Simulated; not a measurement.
# Cl10Sb2, PBE with spin-orbit coupling: a self-consistent calculation at fixed positions

Program: an electronic-structure code (development build), plane waves with its own PAW datasets. The cell is strained, with displaced atoms. It was generated, and needn't be a real material.

## Input

Lengths are in Å, energies in eV and positions fractional. Keys for the starting density, mixing and convergence are left out.

```yaml
crystal:
  lattice:
    - [3.780508, 6.642653, 0.131281]
    - [-4.005866, 6.772764, 0.172338]
    - [-0.043907, 0.187464, 7.910442]
  atoms:
    - { symbol: Cl, position: [0.321675, 0.343178, 0.58111] }
    - { symbol: Cl, position: [0.652178, 0.676129, 0.033481] }
    - { symbol: Cl, position: [0.328342, 0.325015, 0.959652] }
    - { symbol: Cl, position: [0.67675, 0.689322, 0.461254] }
    - { symbol: Sb, position: [0.352599, 0.323005, 0.255707] }
    - { symbol: Sb, position: [0.672204, 0.675524, 0.750107] }
    - { symbol: Cl, position: [0.13627, 0.144514, 0.278908] }
    - { symbol: Cl, position: [0.820528, 0.303845, 0.740357] }
    - { symbol: Cl, position: [0.694989, 0.154924, 0.250549] }
    - { symbol: Cl, position: [0.844513, 0.808858, 0.735361] }
    - { symbol: Cl, position: [0.164852, 0.68239, 0.237882] }
    - { symbol: Cl, position: [0.336815, 0.795447, 0.721519] }
kpoints:
  mp_grid: { grid: [3, 3, 3], shift: [0.5, 0.0, 0.5] }
magnetization:
  noncollinear: true
  spin_orbit: true
scf:
  occupations: { method: cold, width: 0.0431 }
hamiltonian:
  pseudopotentials: { kind: paw_fr }
  xc: pbe
basis:
  ecutwfc: 420
```

## Result

- Free energy: -23774.3641 eV per cell, -1981.1970 eV per atom (its zero depends on the PAW datasets)
- Energy extrapolated to zero smearing: -23774.3641 eV per cell
- Valence electrons: 100
- k-points at the start of the run: 14
- Spin: spinor wavefunctions, with every site's spin moment under 0.01 μB

Electrons near each atom are the smooth valence density's integral over a sphere (radii in Å: Cl 1.28, Sb 1.40). The spheres may overlap, only waves up to 11 Å⁻¹ are summed, and the values aren't ionic charges.

| Atom | Electrons |
|---|---|
| Cl 1 | 6.08 |
| Cl 2 | 6.26 |
| Cl 3 | 6.17 |
| Cl 4 | 6.27 |
| Sb 5 | 12.98 |
| Sb 6 | 13.63 |
| Cl 7 | 6.05 |
| Cl 8 | 6.10 |
| Cl 9 | 6.19 |
| Cl 10 | 6.43 |
| Cl 11 | 6.11 |
| Cl 12 | 6.24 |

Long-wave Fourier components of the smooth valence density, as the integral over the cell of the density times exp(-iG·r), in electrons:

| h k l | d, Å | Re | Im |
|---|---|---|---|
| 0 0 1 | 7.904 | -2.66 | 1.88 |
| 0 1 0 | 6.829 | -16.3 | 1.98 |
| 1 1 0 | 6.699 | -15.9 | 1.18 |
| 1 0 0 | 6.635 | -17.6 | 1.84 |
| 0 1 1 | 5.251 | -25.5 | -4.18 |
| 1 1 1 | 5.231 | 22.5 | -2.05 |
| 1 0 1 | 5.119 | -23.9 | -0.93 |
| 0 1 -1 | 5.088 | 23.1 | 3.27 |
| 1 0 -1 | 5.046 | 21.4 | 1.03 |
| 1 1 -1 | 4.998 | -21.1 | 3.94 |
| 0 0 2 | 3.952 | -32.4 | -2.75 |
| 1 2 0 | 3.930 | 30.0 | -5.38 |
| 1 -1 0 | 3.891 | 29.6 | 1.41 |
| 2 1 0 | 3.820 | 29.3 | -3.73 |

This state isn't known to be the ground state.
